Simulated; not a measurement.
# BiSe3, a composed functional: a self-consistent calculation at fixed positions

Program: an electronic-structure code (development build), plane waves with its own PAW datasets. The cell is a known structure type with other elements put in, at an estimated volume. It was generated, and needn't be a real material.

## Input

Lengths are in Å, energies in eV and positions fractional. Keys for the starting density, mixing and convergence are left out.

```yaml
crystal:
  lattice:
    - [0.0, 3.470696, 3.470696]
    - [3.470696, 0.0, 3.470696]
    - [3.470696, 3.470696, 0.0]
  atoms:
    - { symbol: Bi, position: [0.0, 0.0, 0.0] }
    - { symbol: Se, position: [0.5, 0.5, 0.5] }
    - { symbol: Se, position: [0.25, 0.25, 0.25] }
    - { symbol: Se, position: [0.75, 0.75, 0.75] }
kpoints:
  mp_grid: { grid: [5, 5, 5], shift: [0.0, 0.0, 0.0] }
magnetization:
  spin_polarized: false
scf:
  occupations: { method: fermi_dirac }
  lower_state_search: "off"
hamiltonian:
  pseudopotentials: { kind: paw }
  xc: { exchange: { rpw86: 0.23, slater: 0.77 }, correlation: pbesol }
basis:
  ecutwfc: 420
```

## Result

- Free energy: -28281.0633 eV per cell, -7070.2658 eV per atom (its zero depends on the PAW datasets)
- Energy extrapolated to zero smearing: -28281.0324 eV per cell
- Valence electrons: 63
- k-points at the start of the run: 10
- Spin: not polarised

Electrons near each atom are the smooth valence density's integral over a sphere (radii in Å: Bi 1.40, Se 1.40). The spheres may overlap, only waves up to 11 Å⁻¹ are summed, and the values aren't ionic charges.

| Atom | Electrons |
|---|---|
| Bi 1 | 12.68 |
| Se 2 | 14.74 |
| Se 3 | 14.85 |
| Se 4 | 14.85 |

Long-wave Fourier components of the smooth valence density, as its integral over the cell times exp(-iG·r), in electrons:

| h k l | d, Å | Re | Im |
|---|---|---|---|
| 0 1 0 | 4.008 | -2.53 | 0.00 |
| 1 0 0 | 4.008 | -2.53 | 0.00 |
| 1 1 1 | 4.008 | -2.53 | 0.00 |
| 0 0 1 | 4.008 | -2.53 | 0.00 |
| 1 1 0 | 3.471 | -2.84 | 0.00 |
| 0 1 1 | 3.471 | -2.84 | 0.00 |
| 1 0 1 | 3.471 | -2.84 | 0.00 |
| 1 -1 0 | 2.454 | 34.2 | 0.00 |
| 0 1 -1 | 2.454 | 34.2 | 0.00 |
| 1 0 -1 | 2.454 | 34.2 | 0.00 |
| 1 2 1 | 2.454 | 34.2 | 0.00 |
| 2 1 1 | 2.454 | 34.2 | 0.00 |
| 1 1 2 | 2.454 | 34.2 | 0.00 |
| 0 2 1 | 2.093 | -3.36 | 0.00 |

This state isn't known to be the ground state.
